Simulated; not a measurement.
# BaSnO8P2, LDA: a self-consistent calculation at fixed positions

Program: an electronic-structure code (development build), plane waves with its own PAW datasets. The cell is a crystal's, with a point defect. It was generated, and needn't be a real material. It carries a charge of -2 e.

## Input

Lengths are in Å, energies in eV and positions fractional. Keys for the starting density, mixing and convergence are left out.

```yaml
crystal:
  lattice:
    - [4.158196, 2.787152, 0.15634]
    - [4.0411, -2.603792, 0.135098]
    - [0.347406, -0.017852, -7.751906]
  atoms:
    - { symbol: Ba, position: [0.988549, 0.016073, 0.000466] }
    - { symbol: Sn, position: [0.007914, 0.998002, 0.499047] }
    - { symbol: O, position: [0.631335, 0.643284, 0.706159] }
    - { symbol: P, position: [0.354672, 0.345449, 0.31063] }
    - { symbol: O, position: [0.755104, 0.299637, 0.677589] }
    - { symbol: O, position: [0.732973, 0.225874, 0.313309] }
    - { symbol: P, position: [0.242235, 0.763964, 0.306958] }
    - { symbol: O, position: [0.289606, 0.777342, 0.717457] }
    - { symbol: O, position: [0.749654, 0.77592, 0.562294] }
    - { symbol: O, position: [0.240054, 0.225061, 0.445132] }
    - { symbol: O, position: [0.702975, 0.66542, 0.880473] }
    - { symbol: O, position: [0.306967, 0.288763, 0.111814] }
kpoints:
  mp_grid: { grid: [4, 4, 3], shift: [0.0, 0.0, 0.5] }
magnetization:
  spin_polarized: false
scf:
  occupations: { method: fermi_dirac }
  lower_state_search: "off"
hamiltonian:
  pseudopotentials: { kind: paw }
  xc: lda
total_charge: -2
basis:
  ecutwfc: 420
```

## Result

- Free energy: -17522.0422 eV per cell, -1460.1702 eV per atom (its zero depends on the PAW datasets)
- Energy extrapolated to zero smearing: -17522.0362 eV per cell
- Valence electrons: 84
- k-points at the start of the run: 26
- Spin: not polarised

Electrons near each atom are the smooth valence density's integral over a sphere (radii in Å: Ba 1.40, Sn 1.40, O 0.95, P 1.39). The spheres may overlap, only waves up to 11 Å⁻¹ are summed, and the values aren't ionic charges.

| Atom | Electrons |
|---|---|
| Ba 1 | 7.51 |
| Sn 2 | 13.53 |
| O 3 | 5.80 |
| P 4 | 8.72 |
| O 5 | 5.69 |
| O 6 | 5.82 |
| P 7 | 6.06 |
| O 8 | 5.64 |
| O 9 | 5.70 |
| O 10 | 6.13 |
| O 11 | 5.71 |
| O 12 | 5.81 |

Long-wave Fourier components of the smooth valence density, as the integral over the cell of the density times exp(-iG·r), in electrons:

| h k l | d, Å | Re | Im |
|---|---|---|---|
| 0 0 1 | 7.759 | -17.1 | 3.31 |
| 1 0 0 | 4.596 | 6.79 | 3.23 |
| 0 1 0 | 4.413 | 9.59 | -1.25 |
| 1 1 0 | 4.099 | 13.7 | -6.29 |
| 1 0 1 | 3.955 | -18.6 | -3.92 |
| 1 0 -1 | 3.954 | 7.44 | 0.82 |
| 0 0 2 | 3.880 | 4.16 | -1.40 |
| 0 1 1 | 3.852 | -24.9 | -3.26 |
| 0 1 -1 | 3.820 | 9.92 | 4.37 |
| 1 1 1 | 3.639 | 7.89 | 2.69 |
| 1 1 -1 | 3.610 | -20.8 | -0.69 |
| 1 0 2 | 2.965 | 15.0 | -1.40 |
| 1 0 -2 | 2.964 | 15.4 | -4.19 |
| 0 1 2 | 2.928 | 14.6 | -1.60 |

This state isn't known to be the ground state.
